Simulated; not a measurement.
# Yb3ScMn4Si4, r2SCAN +U: a self-consistent calculation at fixed positions

Program: an electronic-structure code (development build), plane waves with its own PAW datasets. The cell is a crystal's, with a point defect. It was generated, and needn't be a real material.

## Input

Lengths are in Å, energies in eV and positions fractional. Keys for the starting density, mixing and convergence are left out.

```yaml
crystal:
  lattice:
    - [7.736698, -0.000173, 0.000471]
    - [-8.7e-05, 3.868953, -2.9e-05]
    - [3.868769, -0.000138, 6.897127]
  symmetry: { detect: false, time_reversal: true }
  atoms:
    - { symbol: Yb, position: [0.296131, 0.248953, 0.665862] }
    - { symbol: Yb, position: [0.806442, 0.197723, 0.690002] }
    - { symbol: Yb, position: [0.20591, 0.763381, 0.337149] }
    - { symbol: Sc, position: [0.721535, 0.739001, 0.317187] }
    - { symbol: Mn, position: [0.39366, 0.19201, 0.995289] }
    - { symbol: Mn, position: [0.85774, 0.177568, 0.992769] }
    - { symbol: Mn, position: [0.098714, 0.709621, 0.030166] }
    - { symbol: Mn, position: [0.607355, 0.789164, 0.011786] }
    - { symbol: Si, position: [0.030847, 0.272741, 0.179565] }
    - { symbol: Si, position: [0.520724, 0.262717, 0.213105] }
    - { symbol: Si, position: [0.480628, 0.791233, 0.772821] }
    - { symbol: Si, position: [0.975234, 0.797194, 0.778899] }
kpoints:
  mp_grid: { grid: [3, 5, 3], shift: [0.0, 0.5, 0.0] }
magnetization:
  spin_polarized: false
scf:
  occupations: { method: fermi_dirac }
hamiltonian:
  pseudopotentials: { kind: paw }
  xc: r2scan
  hubbard:
    projectors: all-electron-ortho-atomic
    sites:
      - { species: Mn, l: d, u_eff: 4.56 }
      - { species: Yb, l: f, u_eff: 6.44 }
basis:
  ecutwfc: 500
```

## Result

- Free energy: -61709.8107 eV per cell, -5142.4842 eV per atom (its zero depends on the PAW datasets)
- Energy extrapolated to zero smearing: -61709.7257 eV per cell
- Valence electrons: 159
- k-points at the start of the run: 23
- Spin: not polarised

Electrons near each atom are the smooth valence density's integral over a sphere (radii in Å: Yb 1.40, Sc 1.40, Mn 1.40, Si 1.40). The spheres may overlap, only waves up to 11 Å⁻¹ are summed, and the values aren't ionic charges.

| Atom | Electrons |
|---|---|
| Yb 1 | 22.27 |
| Yb 2 | 22.50 |
| Yb 3 | 22.27 |
| Sc 4 | 9.51 |
| Mn 5 | 14.95 |
| Mn 6 | 15.12 |
| Mn 7 | 15.01 |
| Mn 8 | 15.00 |
| Si 9 | 4.14 |
| Si 10 | 3.85 |
| Si 11 | 3.68 |
| Si 12 | 4.02 |

Eigenvalues of the Hubbard occupation matrices (for one spin):

- Yb 1 4f: 0.99 0.99 0.99 0.99 0.99 0.99 1.00
- Yb 2 4f: 0.99 0.99 0.99 0.99 0.99 0.99 0.99
- Yb 3 4f: 0.99 0.99 0.99 0.99 0.99 0.99 1.00
- Mn 5 3d: 0.14 0.24 0.80 0.87 0.89
- Mn 6 3d: 0.18 0.29 0.77 0.87 0.89
- Mn 7 3d: 0.11 0.29 0.83 0.86 0.89
- Mn 8 3d: 0.15 0.19 0.83 0.85 0.91

Long-wave Fourier components of the smooth valence density, as its integral over the cell times exp(-iG·r), in electrons:

| h k l | d, Å | Re | Im |
|---|---|---|---|
| 0 0 1 | 6.897 | 23.9 | 9.60 |
| 1 0 1 | 6.748 | -15.0 | 10.0 |
| 1 0 0 | 6.747 | 3.89 | -9.33 |
| 1 0 2 | 3.953 | -0.40 | 3.13 |
| 1 0 -1 | 3.952 | 7.80 | 14.3 |
| 0 1 0 | 3.869 | 17.4 | -9.11 |
| 2 0 1 | 3.868 | -4.36 | -10.6 |
| 0 0 2 | 3.448 | 3.74 | -11.9 |
| 0 1 -1 | 3.374 | -43.8 | -3.00 |
| 0 1 1 | 3.374 | 56.2 | 10.1 |
| 2 0 2 | 3.374 | 47.5 | -4.99 |
| 2 0 0 | 3.374 | -37.5 | 9.77 |
| 1 -1 1 | 3.357 | -14.3 | 15.2 |
| 1 -1 0 | 3.356 | -11.7 | 2.91 |

This state isn't known to be the ground state.
